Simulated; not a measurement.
# Nb2Rb4Se8Ag2, a composed functional +U: a self-consistent calculation at fixed positions

Program: an electronic-structure code (development build), plane waves with its own PAW datasets. The cell matches entry 8103399 of the Crystallography Open Database, at 0.972 times its volume per atom.

## Input

Lengths are in Å, energies in eV and positions fractional. Keys for the starting density, mixing and convergence are left out.

```yaml
crystal:
  lattice:
    - [0.0, 6.89312525, 12.04811331]
    - [3.01326632, 0.0, 12.04811331]
    - [3.01326632, 6.89312525, 0.0]
  atoms:
    - { symbol: Nb, position: [0.625, 0.625, 0.625] }
    - { symbol: Nb, position: [0.375, 0.375, 0.375] }
    - { symbol: Rb, position: [0.19443, 0.19443, 0.55557] }
    - { symbol: Rb, position: [0.55557, 0.55557, 0.19443] }
    - { symbol: Rb, position: [0.80557, 0.80557, 0.44443] }
    - { symbol: Rb, position: [0.44443, 0.44443, 0.80557] }
    - { symbol: Se, position: [0.79943, 0.56673, 0.24445] }
    - { symbol: Se, position: [0.56673, 0.79943, 0.88939] }
    - { symbol: Se, position: [0.88939, 0.24445, 0.56673] }
    - { symbol: Se, position: [0.24445, 0.88939, 0.79943] }
    - { symbol: Se, position: [0.20057, 0.43327, 0.75555] }
    - { symbol: Se, position: [0.43327, 0.20057, 0.11061] }
    - { symbol: Se, position: [0.11061, 0.75555, 0.43327] }
    - { symbol: Se, position: [0.75555, 0.11061, 0.20057] }
    - { symbol: Ag, position: [0.125, 0.125, 0.125] }
    - { symbol: Ag, position: [0.875, 0.875, 0.875] }
kpoints:
  mp_grid: { grid: [4, 4, 4], shift: [0.0, 0.0, 0.0] }
magnetization:
  spin_polarized: false
scf:
  occupations: { method: cold, width: 0.1006 }
  lower_state_search: "off"
hamiltonian:
  pseudopotentials: { kind: paw }
  xc: { exchange: pbe, correlation: pbe }
  hubbard: { projectors: atomic, sites: [{ species: Nb, l: d, u_eff: 2.63 }] }
basis:
  ecutwfc: 420
```

## Result

- Free energy: -81116.2852 eV per cell, -5069.7678 eV per atom (its zero depends on the PAW datasets)
- Energy extrapolated to zero smearing: -81116.2852 eV per cell
- Valence electrons: 228
- k-points at the start of the run: 18
- Spin: not polarised

Electrons near each atom are the smooth valence density's integral over a sphere (radii in Å: Nb 1.40, Rb 1.40, Se 1.40, Ag 1.40). The spheres may overlap, only waves up to 11 Å⁻¹ are summed, and the values aren't ionic charges.

| Atom | Electrons |
|---|---|
| Nb 1 | 11.62 |
| Nb 2 | 11.62 |
| Rb 3 | 7.46 |
| Rb 4 | 7.46 |
| Rb 5 | 7.46 |
| Rb 6 | 7.46 |
| Se 7 | 15.12 |
| Se 8 | 15.12 |
| Se 9 | 15.12 |
| Se 10 | 15.12 |
| Se 11 | 15.12 |
| Se 12 | 15.12 |
| Se 13 | 15.12 |
| Se 14 | 15.12 |
| Ag 15 | 18.15 |
| Ag 16 | 18.15 |

Eigenvalues of the Hubbard occupation matrices (for one spin):

- Nb 1 4d: 0.55 0.57 0.62 0.63 0.64
- Nb 2 4d: 0.55 0.57 0.62 0.63 0.64

Long-wave Fourier components of the smooth valence density, as its integral over the cell times exp(-iG·r), in electrons:

| h k l | d, Å | Re | Im |
|---|---|---|---|
| 2 2 0 | 6.024 | -63.3 | 0.00 |
| 2 1 1 | 5.983 | -60.6 | 0.00 |
| 0 1 -1 | 5.983 | 60.6 | 0.00 |
| 0 1 0 | 5.383 | 6.23 | 0.00 |
| 1 1 1 | 5.383 | -6.23 | 0.00 |
| 0 0 1 | 5.383 | 6.23 | 0.00 |
| 1 0 0 | 5.383 | 6.23 | 0.00 |
| 1 2 0 | 4.550 | 19.7 | 0.00 |
| 2 2 1 | 4.550 | 19.7 | 0.00 |
| 1 1 -1 | 4.550 | -19.7 | 0.00 |
| 2 1 0 | 4.550 | 19.7 | 0.00 |
| 2 3 0 | 3.631 | -38.8 | 0.00 |
| 3 3 1 | 3.631 | 38.8 | 0.00 |
| 3 2 0 | 3.631 | -38.8 | 0.00 |

This state isn't known to be the ground state.
